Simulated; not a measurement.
# Be, r2SCAN: a self-consistent calculation at fixed positions

Program: an electronic-structure code (development build), plane waves with its own PAW datasets. The cell is a known structure type with other elements put in, at an estimated volume. It was generated, and needn't be a real material.

## Input

Lengths are in Å, energies in eV and positions fractional. Keys for the starting density, mixing and convergence are left out.

```yaml
crystal:
  lattice:
    - [-1.255657, 1.255657, 1.255657]
    - [1.255657, -1.255657, 1.255657]
    - [1.255657, 1.255657, -1.255657]
  atoms:
    - { symbol: Be, position: [0.0, 0.0, 0.0] }
kpoints:
  mp_grid: { grid: [10, 10, 10], shift: [0.0, 0.0, 0.0] }
magnetization:
  spin_polarized: false
scf:
  occupations: { method: fermi_dirac }
  lower_state_search: "off"
hamiltonian:
  pseudopotentials: { kind: paw }
  xc: r2scan
basis:
  ecutwfc: 500
```

## Result

- Free energy: -93.2293 eV per cell, -93.2293 eV per atom (its zero depends on the PAW datasets)
- Energy extrapolated to zero smearing: -93.2271 eV per cell
- Valence electrons: 2
- k-points at the start of the run: 47
- Spin: not polarised

Electrons near each atom are the smooth valence density's integral over a sphere (radii in Å: Be 1.31). The spheres may overlap, only waves up to 11 Å⁻¹ are summed, and the values aren't ionic charges.

| Atom | Electrons |
|---|---|
| Be 1 | 2.38 |

Long-wave Fourier components of the smooth valence density, as its integral over the cell times exp(-iG·r), in electrons:

| h k l | d, Å | Re | Im |
|---|---|---|---|
| 0 0 1 | 1.776 | -0.04 | 0.00 |
| 0 1 0 | 1.776 | -0.04 | 0.00 |
| 0 1 -1 | 1.776 | -0.04 | 0.00 |
| 1 0 0 | 1.776 | -0.04 | 0.00 |
| 1 0 -1 | 1.776 | -0.04 | 0.00 |
| 1 -1 0 | 1.776 | -0.04 | 0.00 |
| 1 1 -1 | 1.256 | -0.04 | 0.00 |
| 1 -1 1 | 1.256 | -0.04 | 0.00 |
| 1 -1 -1 | 1.256 | -0.04 | 0.00 |
| 0 1 1 | 1.025 | -0.02 | 0.00 |
| 0 1 -2 | 1.025 | -0.02 | 0.00 |
| 0 2 -1 | 1.025 | -0.02 | 0.00 |
| 1 0 1 | 1.025 | -0.02 | 0.00 |
| 1 0 -2 | 1.025 | -0.02 | 0.00 |

This state isn't known to be the ground state.
